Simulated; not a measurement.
# Fe2Rb2S4, r2SCAN: a self-consistent calculation at fixed positions

Program: an electronic-structure code (development build), plane waves with its own PAW datasets. The cell is strained, with displaced atoms. It was generated, and needn't be a real material.

## Input

Lengths are in Å, energies in eV and positions fractional. Keys for the starting density, mixing and convergence are left out.

```yaml
crystal:
  lattice:
    - [3.486537, 5.829736, 0.09143]
    - [3.596355, -5.897388, -0.005381]
    - [1.934675, -0.060622, -4.916292]
  atoms:
    - { symbol: Fe, position: [0.995593, 0.994672, 0.763632] }
    - { symbol: Fe, position: [0.997833, 0.994206, 0.251969] }
    - { symbol: Rb, position: [0.359661, 0.640018, 0.789099] }
    - { symbol: Rb, position: [0.634906, 0.353454, 0.227537] }
    - { symbol: S, position: [0.320708, 0.084431, 0.903331] }
    - { symbol: S, position: [0.91963, 0.729865, 0.617931] }
    - { symbol: S, position: [0.661063, 0.895166, 0.112194] }
    - { symbol: S, position: [0.105253, 0.315702, 0.396375] }
kpoints:
  mp_grid: { grid: [3, 3, 4], shift: [0.5, 0.0, 0.0] }
magnetization:
  spin_polarized: false
scf:
  occupations: { method: fermi_dirac }
  lower_state_search: "off"
hamiltonian:
  pseudopotentials: { kind: paw }
  xc: r2scan
basis:
  ecutwfc: 500
```

## Result

- Free energy: -19155.4587 eV per cell, -2394.4323 eV per atom (its zero depends on the PAW datasets)
- Energy extrapolated to zero smearing: -19155.3160 eV per cell
- Valence electrons: 74
- k-points at the start of the run: 19
- Spin: not polarised

Electrons near each atom are the smooth valence density's integral over a sphere (radii in Å: Fe 1.40, Rb 1.40, S 1.32). The spheres may overlap, only waves up to 11 Å⁻¹ are summed, and the values aren't ionic charges.

| Atom | Electrons |
|---|---|
| Fe 1 | 16.08 |
| Fe 2 | 15.83 |
| Rb 3 | 7.48 |
| Rb 4 | 7.47 |
| S 5 | 5.28 |
| S 6 | 5.57 |
| S 7 | 5.24 |
| S 8 | 5.28 |

Long-wave Fourier components of the smooth valence density, as its integral over the cell times exp(-iG·r), in electrons:

| h k l | d, Å | Re | Im |
|---|---|---|---|
| 1 -1 0 | 5.862 | 30.1 | -0.13 |
| 0 1 0 | 5.795 | 25.6 | 1.66 |
| 1 0 0 | 5.738 | 23.1 | -0.49 |
| 0 0 1 | 4.939 | 3.75 | -0.28 |
| 0 1 1 | 4.541 | -4.74 | 1.20 |
| 1 0 1 | 4.460 | 1.33 | 0.73 |
| 1 -1 -1 | 3.809 | 1.07 | -0.33 |
| 1 -1 1 | 3.746 | -2.32 | 0.27 |
| 1 -2 0 | 3.383 | 30.4 | -3.08 |
| 1 1 1 | 3.355 | 1.17 | -0.44 |
| 2 -1 0 | 3.349 | 31.4 | -0.14 |
| 1 1 0 | 3.311 | 23.5 | 2.07 |
| 1 0 -1 | 3.288 | -14.4 | -1.01 |
| 0 1 -1 | 3.278 | 13.7 | 0.24 |

This state isn't known to be the ground state.
